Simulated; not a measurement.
# Ti3S3, a composed functional: a self-consistent calculation at fixed positions

Program: an electronic-structure code (development build), plane waves with its own PAW datasets. The cell is strained, with displaced atoms. It was generated, and needn't be a real material.

## Input

Lengths are in Å, energies in eV and positions fractional. Keys for the starting density, mixing and convergence are left out.

```yaml
crystal:
  lattice:
    - [3.305555, 0.112867, 0.008439]
    - [-1.598417, 1.376323, 8.641244]
    - [-1.750523, -3.015496, -0.154022]
  atoms:
    - { symbol: Ti, position: [0.955507, 0.488459, 0.574012] }
    - { symbol: Ti, position: [0.716733, 0.142316, 0.363627] }
    - { symbol: Ti, position: [0.226953, 0.867686, 0.582157] }
    - { symbol: S, position: [0.028747, 0.995406, 0.00793] }
    - { symbol: S, position: [0.578389, 0.685752, 0.292765] }
    - { symbol: S, position: [0.516955, 0.332813, 0.741516] }
kpoints:
  mp_grid: { grid: [7, 2, 6], shift: [0.0, 0.0, 0.5] }
magnetization:
  spin_polarized: false
scf:
  occupations: { method: fermi_dirac }
hamiltonian:
  pseudopotentials: { kind: paw }
  xc: { exchange: { b88: 0.67, rpw86: 0.33 }, correlation: pbesol }
basis:
  ecutwfc: 420
```

## Result

- Free energy: -10282.2693 eV per cell, -1713.7116 eV per atom (its zero depends on the PAW datasets)
- Energy extrapolated to zero smearing: -10282.1993 eV per cell
- Valence electrons: 54
- k-points at the start of the run: 42
- Spin: not polarised

Electrons near each atom are the smooth valence density's integral over a sphere (radii in Å: Ti 1.40, S 1.32). The spheres may overlap, only waves up to 11 Å⁻¹ are summed, and the values aren't ionic charges.

| Atom | Electrons |
|---|---|
| Ti 1 | 11.42 |
| Ti 2 | 11.64 |
| Ti 3 | 11.88 |
| S 4 | 6.29 |
| S 5 | 5.78 |
| S 6 | 5.81 |

Long-wave Fourier components of the smooth valence density, as its integral over the cell times exp(-iG·r), in electrons:

| h k l | d, Å | Re | Im |
|---|---|---|---|
| 0 1 0 | 8.562 | 3.97 | -0.82 |
| 0 2 0 | 4.281 | 5.49 | 2.32 |
| 1 0 -1 | 2.962 | -11.8 | -5.38 |
| 0 1 -1 | 2.934 | 4.30 | 3.80 |
| 0 0 1 | 2.890 | -15.7 | 1.25 |
| 1 -1 -1 | 2.856 | 6.60 | 4.77 |
| 0 3 0 | 2.854 | -11.6 | -1.09 |
| 1 -1 0 | 2.798 | -12.3 | -4.94 |
| 1 1 -1 | 2.745 | -2.78 | 4.07 |
| 1 0 0 | 2.708 | 4.07 | 2.69 |
| 0 2 -1 | 2.674 | 10.2 | -6.02 |
| 1 -2 0 | 2.613 | -2.38 | -3.13 |
| 0 1 1 | 2.577 | -0.93 | -4.93 |
| 1 -2 -1 | 2.512 | 10.8 | -3.39 |

This state isn't known to be the ground state.
